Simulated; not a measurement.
# Se2CeRb, PBE +U: a self-consistent calculation at fixed positions

Program: an electronic-structure code (development build), plane waves with its own PAW datasets. The cell is strained, with displaced atoms. It was generated, and needn't be a real material.

## Input

Lengths are in Å, energies in eV and positions fractional. Keys for the starting density, mixing and convergence are left out.

```yaml
crystal:
  lattice:
    - [2.178101, 3.788961, 0.021628]
    - [-2.138421, 3.766051, -0.006876]
    - [-2.100418, 1.263018, 7.712838]
  atoms:
    - { symbol: Se, position: [0.220322, 0.562445, 0.682758] }
    - { symbol: Se, position: [0.751115, 0.403442, 0.297779] }
    - { symbol: Ce, position: [0.463802, 0.994001, 0.509294] }
    - { symbol: Rb, position: [0.005665, 0.929137, 0.039759] }
kpoints:
  mp_grid: { grid: [5, 5, 3], shift: [0.0, 0.0, 0.5] }
magnetization:
  spin_polarized: true
scf:
  occupations: { method: cold, width: 0.204 }
hamiltonian:
  pseudopotentials: { kind: paw }
  xc: pbe
  hubbard: { projectors: atomic, sites: [{ species: Ce, l: f, u_eff: 2.75 }] }
basis:
  ecutwfc: 420
```

## Result

- Free energy: -20786.8233 eV per cell, -5196.7058 eV per atom (its zero depends on the PAW datasets)
- Energy extrapolated to zero smearing: -20786.8233 eV per cell
- Valence electrons: 53
- k-points at the start of the run: 38
- Spin: collinear
- Total spin moment of the cell: about 1.0 μB

Electrons near each atom are the smooth valence density's integral over a sphere (radii in Å: Se 1.40, Ce 1.40, Rb 1.40). The spheres may overlap, only waves up to 11 Å⁻¹ are summed, and the values aren't ionic charges. The spin moments are the program's own, from other spheres that don't overlap.

| Atom | Electrons | Spin moment, μB |
|---|---|---|
| Se 1 | 15.20 | -0.01 |
| Se 2 | 15.16 | -0.01 |
| Ce 3 | 9.35 | 0.96 |
| Rb 4 | 7.50 | 0.00 |

Eigenvalues of the Hubbard occupation matrices (spin up; spin down):

- Ce 3 4f: 0.01 0.01 0.01 0.03 0.03 0.06 0.99; 0.00 0.01 0.01 0.01 0.03 0.03 0.04

Long-wave Fourier components of the smooth valence density, as its integral over the cell times exp(-iG·r), in electrons:

| h k l | d, Å | Re | Im |
|---|---|---|---|
| 0 0 1 | 7.724 | -13.2 | -2.00 |
| 0 0 2 | 3.862 | -7.64 | -5.67 |
| 1 1 0 | 3.726 | 8.48 | 2.38 |
| 1 0 0 | 3.724 | 1.66 | -1.36 |
| 0 1 1 | 3.678 | -4.32 | 0.60 |
| 1 1 1 | 3.595 | -12.7 | -4.18 |
| 1 0 -1 | 3.566 | -12.8 | 2.08 |
| 0 1 0 | 3.561 | -10.7 | 0.11 |
| 1 0 1 | 3.176 | 29.5 | 2.68 |
| 1 1 -1 | 3.159 | 24.4 | 6.50 |
| 0 1 2 | 3.123 | 30.7 | 4.41 |
| 1 1 2 | 2.933 | 6.07 | 1.13 |
| 0 1 -1 | 2.920 | 15.0 | 2.90 |
| 1 0 -2 | 2.903 | 12.0 | -0.14 |

This state isn't known to be the ground state. An open f shell has many self-consistent states, and a run often ends in a higher one.
